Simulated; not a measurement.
# Ga2NaTl, PBE: a self-consistent calculation at fixed positions

Program: an electronic-structure code (development build), plane waves with its own PAW datasets. The cell is a known structure type with other elements put in, then strained and with its atoms displaced. It was generated, and needn't be a real material.

## Input

Lengths are in Å, energies in eV and positions fractional. Keys for the starting density, mixing and convergence are left out.

```yaml
crystal:
  lattice:
    - [1.784009, 3.033504, 0.008774]
    - [-1.830062, 3.060092, 0.062913]
    - [-0.073534, -1.963247, 5.777661]
  atoms:
    - { symbol: Ga, position: [0.26189, 0.253101, 0.744877] }
    - { symbol: Ga, position: [0.765555, 0.755041, 0.254911] }
    - { symbol: Na, position: [0.493914, 0.494098, 0.491247] }
    - { symbol: Tl, position: [0.01602, 0.987711, 0.000923] }
kpoints:
  mp_grid: { grid: [6, 6, 3], shift: [0.5, 0.5, 0.0] }
magnetization:
  spin_polarized: false
scf:
  occupations: { method: fermi_dirac, width: 0.0216 }
  lower_state_search: "off"
hamiltonian:
  pseudopotentials: { kind: paw }
  xc: pbe
basis:
  ecutwfc: 420
```

## Result

- Free energy: -20491.9380 eV per cell, -5122.9845 eV per atom (its zero depends on the PAW datasets)
- Energy extrapolated to zero smearing: -20491.9363 eV per cell
- Valence electrons: 48
- k-points at the start of the run: 54
- Spin: not polarised

Electrons near each atom are the smooth valence density's integral over a sphere (radii in Å: Ga 1.40, Na 1.40, Tl 1.40). The spheres may overlap, only waves up to 11 Å⁻¹ are summed, and the values aren't ionic charges.

| Atom | Electrons |
|---|---|
| Ga 1 | 12.34 |
| Ga 2 | 12.39 |
| Na 3 | 8.91 |
| Tl 4 | 11.87 |

Long-wave Fourier components of the smooth valence density, as its integral over the cell times exp(-iG·r), in electrons:

| h k l | d, Å | Re | Im |
|---|---|---|---|
| 0 0 1 | 5.798 | 1.90 | -0.51 |
| 0 1 0 | 3.098 | 0.55 | 0.30 |
| 1 0 0 | 3.033 | 0.55 | -0.97 |
| 1 1 -1 | 2.989 | 0.56 | -0.29 |
| 1 0 -1 | 2.923 | -4.64 | 0.81 |
| 0 1 -1 | 2.908 | -4.68 | 0.90 |
| 0 0 2 | 2.899 | -4.60 | 0.62 |
| 1 1 0 | 2.896 | -4.61 | 2.33 |
| 0 1 1 | 2.586 | 28.5 | 0.56 |
| 1 0 1 | 2.501 | 27.6 | -1.41 |
| 1 1 -2 | 2.468 | 27.3 | -2.09 |
| 1 0 -2 | 2.326 | -0.11 | -0.08 |
| 1 1 1 | 2.318 | -0.13 | -0.98 |
| 0 1 -2 | 2.283 | -0.13 | 0.83 |

This state isn't known to be the ground state.
